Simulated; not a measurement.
# Cs2O6Cl2, a composed functional: a self-consistent calculation at fixed positions

Program: an electronic-structure code (development build), plane waves with its own PAW datasets. The cell is a slab in vacuum. It was generated, and needn't be a real material.

## Input

Lengths are in Å, energies in eV and positions fractional. Keys for the starting density, mixing and convergence are left out.

```yaml
crystal:
  lattice:
    - [4.464613, 0.0, 0.0]
    - [0.386143, 4.312833, 0.0]
    - [0.0, 0.0, 20.443356]
  atoms:
    - { symbol: Cs, position: [0.034438, 0.950502, 0.149192] }
    - { symbol: Cs, position: [0.092691, 0.908047, 0.360083] }
    - { symbol: O, position: [0.56518, 0.486959, 0.17927] }
    - { symbol: O, position: [0.614246, 0.442308, 0.390219] }
    - { symbol: O, position: [0.128303, 0.513482, 0.047267] }
    - { symbol: O, position: [0.183797, 0.472809, 0.262138] }
    - { symbol: O, position: [0.510661, 0.157436, 0.049306] }
    - { symbol: O, position: [0.582065, 0.072094, 0.257667] }
    - { symbol: Cl, position: [0.450268, 0.476138, 0.034888] }
    - { symbol: Cl, position: [0.518999, 0.386364, 0.241658] }
kpoints:
  mp_grid: { grid: [4, 4, 1], shift: [0.5, 0.0, 0.0] }
magnetization:
  spin_polarized: false
scf:
  occupations: { method: fermi_dirac }
  lower_state_search: "off"
hamiltonian:
  pseudopotentials: { kind: paw }
  xc: { exchange: { pbe: 0.75, slater: 0.25 }, correlation: vwn5 }
basis:
  ecutwfc: 420
```

## Result

- Free energy: -16931.3663 eV per cell, -1693.1366 eV per atom (its zero depends on the PAW datasets)
- Energy extrapolated to zero smearing: -16931.1689 eV per cell
- Valence electrons: 68
- k-points at the start of the run: 8
- Spin: not polarised

Electrons near each atom are the smooth valence density's integral over a sphere (radii in Å: Cs 1.40, O 0.95, Cl 1.28). The spheres may overlap, only waves up to 11 Å⁻¹ are summed, and the values aren't ionic charges.

| Atom | Electrons |
|---|---|
| Cs 1 | 6.74 |
| Cs 2 | 6.70 |
| O 3 | 6.12 |
| O 4 | 5.26 |
| O 5 | 5.93 |
| O 6 | 5.80 |
| O 7 | 6.00 |
| O 8 | 6.04 |
| Cl 9 | 8.45 |
| Cl 10 | 9.79 |

Long-wave Fourier components of the smooth valence density, as its integral over the cell times exp(-iG·r), in electrons:

| h k l | d, Å | Re | Im |
|---|---|---|---|
| 0 0 1 | 20.443 | 15.2 | -46.8 |
| 0 0 2 | 10.222 | -9.02 | -7.11 |
| 0 0 3 | 6.814 | 9.69 | -5.01 |
| 0 0 4 | 5.111 | 6.20 | -7.33 |
| 1 0 0 | 4.447 | -12.5 | -4.89 |
| 1 0 1 | 4.345 | -6.62 | 2.97 |
| 1 0 -1 | 4.345 | -2.82 | -13.0 |
| 0 1 0 | 4.313 | -12.0 | -8.66 |
| 0 1 1 | 4.220 | -10.5 | 2.47 |
| 0 1 -1 | 4.220 | 0.74 | -10.2 |
| 0 0 5 | 4.089 | 10.9 | -14.3 |
| 1 0 2 | 4.078 | -0.37 | 0.16 |
| 1 0 -2 | 4.078 | 3.75 | -4.58 |
| 0 1 2 | 3.974 | -3.96 | 3.02 |

This state isn't known to be the ground state.
